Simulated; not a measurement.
# DyN, revPBE +U with spin-orbit coupling: a self-consistent calculation at fixed positions

Program: an electronic-structure code (development build), plane waves with its own PAW datasets. The cell is a known structure type with other elements put in, at an estimated volume. It was generated, and needn't be a real material.

## Input

Lengths are in Å, energies in eV and positions fractional. Keys for the starting density, mixing and convergence are left out.

```yaml
crystal:
  lattice:
    - [0.0, 2.48323, 2.48323]
    - [2.48323, 0.0, 2.48323]
    - [2.48323, 2.48323, 0.0]
  atoms:
    - { symbol: Dy, position: [0.0, 0.0, 0.0], spin: 5, spin_axis: [0.0, 0.70711, 0.70711] }
    - { symbol: "N", position: [0.5, 0.5, 0.5] }
kpoints:
  mp_grid: { grid: [6, 6, 6], shift: [0.0, 0.0, 0.0] }
magnetization:
  noncollinear: true
  spin_orbit: true
scf:
  occupations: { method: fermi_dirac }
hamiltonian:
  pseudopotentials: { kind: paw_fr }
  xc: revpbe
  hubbard:
    projectors: all-electron-ortho-atomic
    sites: [{ species: Dy, l: f, u_eff: 5.0 }]
basis:
  ecutwfc: 420
```

## Result

- Free energy: -11013.0878 eV per cell, -5506.5439 eV per atom (its zero depends on the PAW datasets)
- Energy extrapolated to zero smearing: -11013.0859 eV per cell
- Valence electrons: 25
- k-points at the start of the run: 46
- Spin: spinor wavefunctions
- Total spin moment of the cell: about (0.0, 3.5, 3.5) μB

Electrons near each atom are the smooth valence density's integral over a sphere (radii in Å: Dy 1.40, N 1.02). The spheres may overlap, only waves up to 11 Å⁻¹ are summed, and the values aren't ionic charges. The spin moments are the program's own, under a smooth weight round each atom that overlaps its neighbours', so an atom can show some of a neighbour's spin and they needn't add up to the total.

| Atom | Electrons | Spin moment (x, y, z), μB |
|---|---|---|
| Dy 1 | 17.83 | 0.00, 3.34, 3.34 |
| N 2 | 4.80 | 0.00, 0.01, 0.01 |

Eigenvalues of the Hubbard occupation matrices (spin and orbital together):

- Dy 1 4f: 0.00 0.01 0.01 0.01 0.02 1.00 1.00 1.00 1.00 1.00 1.00 1.00 1.00 1.00

Long-wave Fourier components of the smooth valence density, as its integral over the cell times exp(-iG·r), in electrons:

| h k l | d, Å | Re | Im |
|---|---|---|---|
| 0 0 1 | 2.867 | 8.73 | 0.00 |
| 0 1 0 | 2.867 | 8.73 | 0.00 |
| 1 0 0 | 2.867 | 8.73 | 0.00 |
| 1 1 1 | 2.867 | 8.73 | 0.00 |
| 0 1 1 | 2.483 | 13.6 | 0.00 |
| 1 0 1 | 2.483 | 13.7 | 0.00 |
| 1 1 0 | 2.483 | 13.7 | 0.00 |
| 1 2 1 | 1.756 | 8.58 | 0.00 |
| 2 1 1 | 1.756 | 8.60 | 0.00 |
| 0 1 -1 | 1.756 | 8.64 | 0.00 |
| 1 0 -1 | 1.756 | 8.58 | 0.00 |
| 1 1 2 | 1.756 | 8.58 | 0.00 |
| 1 -1 0 | 1.756 | 8.58 | 0.00 |
| 0 1 2 | 1.497 | 4.41 | 0.00 |

A later search on this cell and these settings reached a state 5.5 meV per atom lower, so the state above isn't the ground state. An open f shell has many self-consistent states, and a run often ends in a higher one.
